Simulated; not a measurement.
# Pd2Sr4O6, PBE: a self-consistent calculation at fixed positions

Program: an electronic-structure code (development build), plane waves with its own PAW datasets. The cell matches entry 2242784 of the Crystallography Open Database, at 0.985 times its volume per atom.

## Input

Lengths are in Å, energies in eV and positions fractional. Keys for the starting density, mixing and convergence are left out.

```yaml
crystal:
  lattice:
    - [0.0, 3.96278053, 0.0]
    - [1.75848262, -1.98139027, 6.38938902]
    - [-3.51696523, 0.0, 12.77877804]
  atoms:
    - { symbol: Pd, position: [0.0, 0.0, 0.5] }
    - { symbol: Pd, position: [0.5, 0.0, 0.0] }
    - { symbol: Sr, position: [0.32376, 0.64752, 0.82376] }
    - { symbol: Sr, position: [0.82376, 0.64752, 0.32376] }
    - { symbol: Sr, position: [0.17624, 0.35248, 0.67624] }
    - { symbol: Sr, position: [0.67624, 0.35248, 0.17624] }
    - { symbol: O, position: [0.420105, 0.84021, 0.920105] }
    - { symbol: O, position: [0.920105, 0.84021, 0.420105] }
    - { symbol: O, position: [0.079895, 0.15979, 0.579895] }
    - { symbol: O, position: [0.579895, 0.15979, 0.079895] }
    - { symbol: O, position: [0.0, 0.0, 0.0] }
    - { symbol: O, position: [0.5, 0.0, 0.5] }
kpoints:
  mp_grid: { grid: [5, 5, 3], shift: [0.0, 0.0, 0.0] }
magnetization:
  spin_polarized: false
scf:
  occupations: { method: fermi_dirac }
hamiltonian:
  pseudopotentials: { kind: paw }
  xc: pbe
basis:
  ecutwfc: 420
```

## Result

- Free energy: -31536.8534 eV per cell, -2628.0711 eV per atom (its zero depends on the PAW datasets)
- Energy extrapolated to zero smearing: -31536.8283 eV per cell
- Valence electrons: 112
- k-points at the start of the run: 24
- Spin: not polarised

Electrons near each atom are the smooth valence density's integral over a sphere (radii in Å: Pd 1.40, Sr 1.40, O 0.95). The spheres may overlap, only waves up to 11 Å⁻¹ are summed, and the values aren't ionic charges.

| Atom | Electrons |
|---|---|
| Pd 1 | 17.72 |
| Pd 2 | 17.72 |
| Sr 3 | 8.14 |
| Sr 4 | 8.14 |
| Sr 5 | 8.14 |
| Sr 6 | 8.14 |
| O 7 | 5.64 |
| O 8 | 5.64 |
| O 9 | 5.64 |
| O 10 | 5.64 |
| O 11 | 5.74 |
| O 12 | 5.74 |

Long-wave Fourier components of the smooth valence density, as its integral over the cell times exp(-iG·r), in electrons:

| h k l | d, Å | Re | Im |
|---|---|---|---|
| 0 1 2 | 6.389 | 24.9 | 0.00 |
| 1 0 1 | 3.785 | -13.5 | 0.00 |
| 1 -1 -1 | 3.785 | -13.5 | 0.00 |
| 0 1 0 | 3.391 | 32.3 | 0.00 |
| 0 0 2 | 3.391 | 32.3 | 0.00 |
| 0 2 4 | 3.195 | 4.49 | 0.00 |
| 1 1 3 | 2.901 | -12.9 | 0.00 |
| 1 -2 -3 | 2.901 | -12.9 | 0.00 |
| 0 2 2 | 2.712 | 28.1 | 0.00 |
| 0 1 4 | 2.712 | 28.1 | 0.00 |
| 1 0 -1 | 2.630 | -44.4 | 0.00 |
| 1 -1 1 | 2.630 | -44.4 | 0.00 |
| 1 1 1 | 2.432 | -0.89 | 0.00 |
| 1 -2 -1 | 2.432 | -0.89 | 0.00 |

This state isn't known to be the ground state.
